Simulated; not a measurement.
# Ru2Th, r2SCAN: a self-consistent calculation at fixed positions

Program: an electronic-structure code (development build), plane waves with its own PAW datasets. The cell is a known structure type with other elements put in, at an estimated volume. It was generated, and needn't be a real material.

## Input

Lengths are in Å, energies in eV and positions fractional. Keys for the starting density, mixing and convergence are left out.

```yaml
crystal:
  lattice:
    - [2.03353499, 3.52218547, 0.0]
    - [-2.03353499, 3.52218547, 0.0]
    - [0.0, 0.0, 3.93355561]
  atoms:
    - { symbol: Ru, position: [0.3333, 0.3334, 0.5] }
    - { symbol: Ru, position: [0.6666, 0.6667, 0.5] }
    - { symbol: Th, position: [0.0, 0.0, 0.0] }
kpoints:
  mp_grid: { grid: [5, 5, 5], shift: [0.0, 0.0, 0.0] }
magnetization:
  spin_polarized: false
scf:
  occupations: { method: methfessel_paxton, width: 0.1402 }
  lower_state_search: "off"
hamiltonian:
  pseudopotentials: { kind: paw }
  xc: r2scan
basis:
  ecutwfc: 500
```

## Result

- Free energy: -25025.8490 eV per cell, -8341.9497 eV per atom (its zero depends on the PAW datasets)
- Energy extrapolated to zero smearing: -25025.8484 eV per cell
- Valence electrons: 44
- k-points at the start of the run: 27
- Spin: not polarised

Electrons near each atom are the smooth valence density's integral over a sphere (radii in Å: Ru 1.40, Th 1.40). The spheres may overlap, only waves up to 11 Å⁻¹ are summed, and the values aren't ionic charges.

| Atom | Electrons |
|---|---|
| Ru 1 | 15.79 |
| Ru 2 | 15.79 |
| Th 3 | 8.68 |

Long-wave Fourier components of the smooth valence density, as its integral over the cell times exp(-iG·r), in electrons:

| h k l | d, Å | Re | Im |
|---|---|---|---|
| 0 0 1 | 3.934 | -17.7 | 0.00 |
| 0 1 0 | 3.522 | -5.92 | 0.00 |
| 1 0 0 | 3.522 | -5.92 | 0.00 |
| 1 1 0 | 3.522 | -5.91 | 0.00 |
| 0 1 1 | 2.624 | 11.2 | 0.00 |
| 0 1 -1 | 2.624 | 11.2 | 0.00 |
| 1 0 1 | 2.624 | 11.2 | 0.00 |
| 1 0 -1 | 2.624 | 11.2 | 0.00 |
| 1 1 1 | 2.624 | 11.2 | 0.00 |
| 1 1 -1 | 2.624 | 11.2 | 0.00 |
| 1 -1 0 | 2.034 | 13.0 | 0.01 |
| 1 2 0 | 2.034 | 13.0 | 0.00 |
| 2 1 0 | 2.034 | 13.0 | 0.00 |
| 0 0 2 | 1.967 | 11.9 | 0.00 |

This state isn't known to be the ground state.
